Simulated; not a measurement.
# RbBrB3, r2SCAN: a self-consistent calculation at fixed positions

Program: an electronic-structure code (development build), plane waves with its own PAW datasets. The cell is a known structure type with other elements put in, at an estimated volume. It was generated, and needn't be a real material.

## Input

Lengths are in Å, energies in eV and positions fractional. Keys for the starting density, mixing and convergence are left out.

```yaml
crystal:
  lattice:
    - [4.281587, 0.0, 0.0]
    - [0.0, 4.281587, 0.0]
    - [0.0, 0.0, 4.281587]
  atoms:
    - { symbol: Rb, position: [0.0, 0.0, 0.0] }
    - { symbol: Br, position: [0.5, 0.5, 0.5] }
    - { symbol: B, position: [0.5, 0.5, 0.0] }
    - { symbol: B, position: [0.0, 0.5, 0.5] }
    - { symbol: B, position: [0.5, 0.0, 0.5] }
kpoints:
  mp_grid: { grid: [4, 4, 4], shift: [0.0, 0.0, 0.0] }
magnetization:
  spin_polarized: false
scf:
  occupations: { method: methfessel_paxton, width: 0.0134 }
  lower_state_search: "off"
hamiltonian:
  pseudopotentials: { kind: paw }
  xc: r2scan
basis:
  ecutwfc: 500
```

## Result

- Free energy: -6527.1466 eV per cell, -1305.4293 eV per atom (its zero depends on the PAW datasets)
- Energy extrapolated to zero smearing: -6527.1465 eV per cell
- Valence electrons: 25
- k-points at the start of the run: 10
- Spin: not polarised

Electrons near each atom are the smooth valence density's integral over a sphere (radii in Å: Rb 1.40, Br 1.40, B 1.15). The spheres may overlap, only waves up to 11 Å⁻¹ are summed, and the values aren't ionic charges.

| Atom | Electrons |
|---|---|
| Rb 1 | 7.62 |
| Br 2 | 6.64 |
| B 3 | 2.46 |
| B 4 | 2.46 |
| B 5 | 2.46 |

Long-wave Fourier components of the smooth valence density, as its integral over the cell times exp(-iG·r), in electrons:

| h k l | d, Å | Re | Im |
|---|---|---|---|
| 0 0 1 | 4.282 | -0.27 | 0.00 |
| 0 1 0 | 4.282 | -0.27 | 0.00 |
| 1 0 0 | 4.282 | -0.27 | 0.00 |
| 0 1 1 | 3.027 | 5.58 | 0.00 |
| 0 1 -1 | 3.027 | 5.58 | 0.00 |
| 1 0 1 | 3.027 | 5.58 | 0.00 |
| 1 0 -1 | 3.027 | 5.58 | 0.00 |
| 1 1 0 | 3.027 | 5.58 | 0.00 |
| 1 -1 0 | 3.027 | 5.58 | 0.00 |
| 1 1 1 | 2.472 | 3.88 | 0.00 |
| 1 1 -1 | 2.472 | 3.88 | 0.00 |
| 1 -1 1 | 2.472 | 3.88 | 0.00 |
| 1 -1 -1 | 2.472 | 3.88 | 0.00 |
| 0 0 2 | 2.141 | 4.87 | 0.00 |

This state isn't known to be the ground state.
